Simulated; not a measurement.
# Te6Cr2Ge2, r2SCAN with spin-orbit coupling: a self-consistent calculation at fixed positions

Program: an electronic-structure code (development build), plane waves with its own PAW datasets. The cell is strained, with displaced atoms. It was generated, and needn't be a real material.

## Input

Lengths are in Å, energies in eV and positions fractional. Keys for the starting density, mixing and convergence are left out.

```yaml
crystal:
  lattice:
    - [6.937237, 0.003727, 0.067215]
    - [-3.465391, 6.115582, -0.036148]
    - [-3.400272, 2.03435, 7.032607]
  atoms:
    - { symbol: Te, position: [0.9009, 0.714355, 0.742031] }
    - { symbol: Te, position: [0.289204, 0.459407, 0.738406] }
    - { symbol: Te, position: [0.565213, 0.083654, 0.710982] }
    - { symbol: Te, position: [0.070991, 0.263734, 0.224283] }
    - { symbol: Te, position: [0.685926, 0.548203, 0.21695] }
    - { symbol: Te, position: [0.45515, 0.901091, 0.279288] }
    - { symbol: Cr, position: [0.343392, 0.683461, 0.001444] }
    - { symbol: Cr, position: [0.67554, 0.316984, 0.019054] }
    - { symbol: Ge, position: [0.089108, 0.960152, 0.178725] }
    - { symbol: Ge, position: [0.902674, 0.011476, 0.851202] }
kpoints:
  mp_grid: { grid: [3, 3, 3], shift: [0.0, 0.5, 0.5] }
magnetization:
  noncollinear: true
  spin_orbit: true
scf:
  occupations: { method: fermi_dirac }
hamiltonian:
  pseudopotentials: { kind: paw_fr }
  xc: r2scan
basis:
  ecutwfc: 500
```

## Result

- Free energy: -57260.6103 eV per cell, -5726.0610 eV per atom (its zero depends on the PAW datasets)
- Energy extrapolated to zero smearing: -57260.3700 eV per cell
- Valence electrons: 152
- k-points at the start of the run: 14
- Spin: spinor wavefunctions, with every site's spin moment under 0.01 μB

Electrons near each atom are the smooth valence density's integral over a sphere (radii in Å: Te 1.40, Cr 1.40, Ge 1.40). The spheres may overlap, only waves up to 11 Å⁻¹ are summed, and the values aren't ionic charges.

| Atom | Electrons |
|---|---|
| Te 1 | 14.09 |
| Te 2 | 13.99 |
| Te 3 | 14.16 |
| Te 4 | 14.22 |
| Te 5 | 14.09 |
| Te 6 | 14.10 |
| Cr 7 | 12.92 |
| Cr 8 | 12.94 |
| Ge 9 | 13.17 |
| Ge 10 | 13.12 |

Long-wave Fourier components of the smooth valence density, as the integral over the cell of the density times exp(-iG·r), in electrons:

| h k l | d, Å | Re | Im |
|---|---|---|---|
| 0 0 1 | 7.066 | 36.1 | -2.57 |
| 0 1 0 | 5.879 | 6.69 | 3.61 |
| 1 0 0 | 5.831 | -2.57 | 4.26 |
| 1 -1 -1 | 5.775 | 8.93 | 1.89 |
| 0 1 1 | 5.296 | -6.38 | -2.53 |
| 1 -1 0 | 5.281 | 2.85 | 4.28 |
| 1 0 -1 | 5.209 | 11.5 | 2.54 |
| 1 0 1 | 4.015 | -3.34 | 3.98 |
| 0 1 -1 | 4.007 | -1.17 | 1.16 |
| 1 -1 -2 | 3.948 | -3.63 | -0.01 |
| 0 0 2 | 3.533 | -49.5 | -12.3 |
| 1 1 0 | 3.517 | 14.0 | -0.95 |
| 1 -2 -1 | 3.514 | 9.06 | 2.26 |
| 1 -1 1 | 3.497 | -4.01 | 0.03 |

A later search on this cell and these settings reached a state 479 meV per atom lower, so the state above isn't the ground state.
